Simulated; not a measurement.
# B6Cr2Th, PBE with spin-orbit coupling: a self-consistent calculation at fixed positions

Program: an electronic-structure code (development build), plane waves with its own PAW datasets. The cell is strained, with displaced atoms. It was generated, and needn't be a real material.

## Input

Lengths are in Å, energies in eV and positions fractional. Keys for the starting density, mixing and convergence are left out.

```yaml
crystal:
  lattice:
    - [-1.533388, 3.276064, 4.129563]
    - [3.112449, -0.004056, 0.020441]
    - [1.524922, 3.269354, -4.127471]
  atoms:
    - { symbol: B, position: [0.544003, 0.302333, 0.938745] }
    - { symbol: B, position: [0.061608, 0.302944, 0.461379] }
    - { symbol: B, position: [0.464314, 0.697093, 0.069804] }
    - { symbol: B, position: [0.935931, 0.688162, 0.545735] }
    - { symbol: Cr, position: [0.345584, 0.848432, 0.6496] }
    - { symbol: Cr, position: [0.647785, 0.145282, 0.344678] }
    - { symbol: Th, position: [0.994776, 0.000668, 0.997451] }
    - { symbol: B, position: [0.64148, 0.499106, 0.643387] }
    - { symbol: B, position: [0.354471, 0.491723, 0.353664] }
kpoints:
  mp_grid: { grid: [4, 6, 4], shift: [0.5, 0.5, 0.5] }
magnetization:
  noncollinear: true
  spin_orbit: true
scf:
  occupations: { method: fermi_dirac }
hamiltonian:
  pseudopotentials: { kind: paw_fr }
  xc: pbe
basis:
  ecutwfc: 420
```

## Result

- Free energy: -21003.4921 eV per cell, -2333.7213 eV per atom (its zero depends on the PAW datasets)
- Energy extrapolated to zero smearing: -21003.4422 eV per cell
- Valence electrons: 58
- k-points at the start of the run: 48
- Spin: spinor wavefunctions, with every site's spin moment under 0.01 μB

Electrons near each atom are the smooth valence density's integral over a sphere (radii in Å: B 1.15, Cr 1.40, Th 1.40). The spheres may overlap, only waves up to 11 Å⁻¹ are summed, and the values aren't ionic charges.

| Atom | Electrons |
|---|---|
| B 1 | 3.39 |
| B 2 | 3.38 |
| B 3 | 3.41 |
| B 4 | 3.39 |
| Cr 5 | 14.33 |
| Cr 6 | 14.39 |
| Th 7 | 8.79 |
| B 8 | 3.43 |
| B 9 | 3.43 |

Long-wave Fourier components of the smooth valence density, as the integral over the cell of the density times exp(-iG·r), in electrons:

| h k l | d, Å | Re | Im |
|---|---|---|---|
| 1 0 0 | 5.136 | -9.12 | 0.09 |
| 0 0 1 | 5.132 | -8.93 | -0.16 |
| 1 0 -1 | 4.138 | -3.26 | 0.00 |
| 1 0 1 | 3.273 | 17.4 | 1.21 |
| 0 1 0 | 2.926 | 10.0 | 0.09 |
| 1 -1 -1 | 2.901 | 9.49 | -0.03 |
| 1 -1 0 | 2.813 | -12.9 | 0.07 |
| 0 1 1 | 2.808 | -12.8 | -0.59 |
| 2 0 0 | 2.568 | 0.12 | -0.14 |
| 0 0 2 | 2.566 | -0.30 | -0.30 |
| 2 0 -1 | 2.543 | 17.3 | 0.41 |
| 1 0 -2 | 2.542 | 17.4 | -0.20 |
| 0 1 -1 | 2.339 | 7.79 | 0.01 |
| 1 1 0 | 2.337 | 7.50 | 0.23 |

This state isn't known to be the ground state.
